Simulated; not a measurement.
# Zn6Bi2, HSE06: a self-consistent calculation at fixed positions

Program: an electronic-structure code (development build), plane waves with its own PAW datasets. The cell is a known structure type with other elements put in, at an estimated volume. It was generated, and needn't be a real material.

## Input

Lengths are in Å, energies in eV and positions fractional. Keys for the starting density, mixing and convergence are left out.

```yaml
crystal:
  lattice:
    - [6.554264, 0.0, 0.0]
    - [-3.277132, 5.67616, 0.0]
    - [0.0, 0.0, 3.741489]
  atoms:
    - { symbol: Zn, position: [0.3877, 0.3019, 0.25] }
    - { symbol: Zn, position: [0.0858, 0.3877, 0.75] }
    - { symbol: Zn, position: [0.6981, 0.0858, 0.25] }
    - { symbol: Zn, position: [0.6123, 0.6981, 0.75] }
    - { symbol: Zn, position: [0.9142, 0.6123, 0.25] }
    - { symbol: Zn, position: [0.3019, 0.9142, 0.75] }
    - { symbol: Bi, position: [0.3333, 0.6667, 0.25] }
    - { symbol: Bi, position: [0.6666, 0.3333, 0.75] }
kpoints:
  mp_grid: { grid: [2, 2, 3], shift: [0, 0, 0] }
magnetization:
  spin_polarized: false
scf:
  occupations: { method: fermi_dirac, width: 0.0127 }
hamiltonian:
  pseudopotentials: { kind: paw }
  xc: hse06
basis:
  ecutwfc: 420
```

## Result

The hybrid ran on the mesh above. Its free energy and density were then corrected to a 3×3×5 mesh, by adding the change that a PBE run showed between the two meshes.

- Free energy: -44705.5483 eV per cell, -5588.1935 eV per atom (its zero depends on the PAW datasets)
- Valence electrons: 102
- k-points at the start of the run: 8
- Spin: not polarised

Electrons near each atom are the smooth valence density's integral over a sphere (radii in Å: Zn 1.40, Bi 1.40). The spheres may overlap, only waves up to 11 Å⁻¹ are summed, and the values aren't ionic charges.

| Atom | Electrons |
|---|---|
| Zn 1 | 11.47 |
| Zn 2 | 11.47 |
| Zn 3 | 11.47 |
| Zn 4 | 11.47 |
| Zn 5 | 11.47 |
| Zn 6 | 11.47 |
| Bi 7 | 13.50 |
| Bi 8 | 13.50 |

Long-wave Fourier components of the smooth valence density, as its integral over the cell times exp(-iG·r), in electrons:

| h k l | d, Å | Re | Im |
|---|---|---|---|
| 0 1 0 | 5.676 | -16.9 | 0.00 |
| 1 0 0 | 5.676 | -16.9 | 0.00 |
| 1 -1 0 | 5.676 | -16.9 | 0.00 |
| 1 1 0 | 3.277 | -2.85 | 0.01 |
| 1 -2 0 | 3.277 | -2.85 | 0.01 |
| 2 -1 0 | 3.277 | -2.85 | 0.01 |
| 0 1 1 | 3.124 | 0.25 | 0.00 |
| 0 1 -1 | 3.124 | -0.25 | 0.00 |
| 1 0 1 | 3.124 | -0.24 | 0.00 |
| 1 0 -1 | 3.124 | 0.24 | 0.00 |
| 1 -1 1 | 3.124 | 0.24 | 0.00 |
| 1 -1 -1 | 3.124 | -0.24 | 0.00 |
| 0 2 0 | 2.838 | -9.98 | 0.00 |
| 2 0 0 | 2.838 | -9.98 | 0.00 |

This state isn't known to be the ground state.
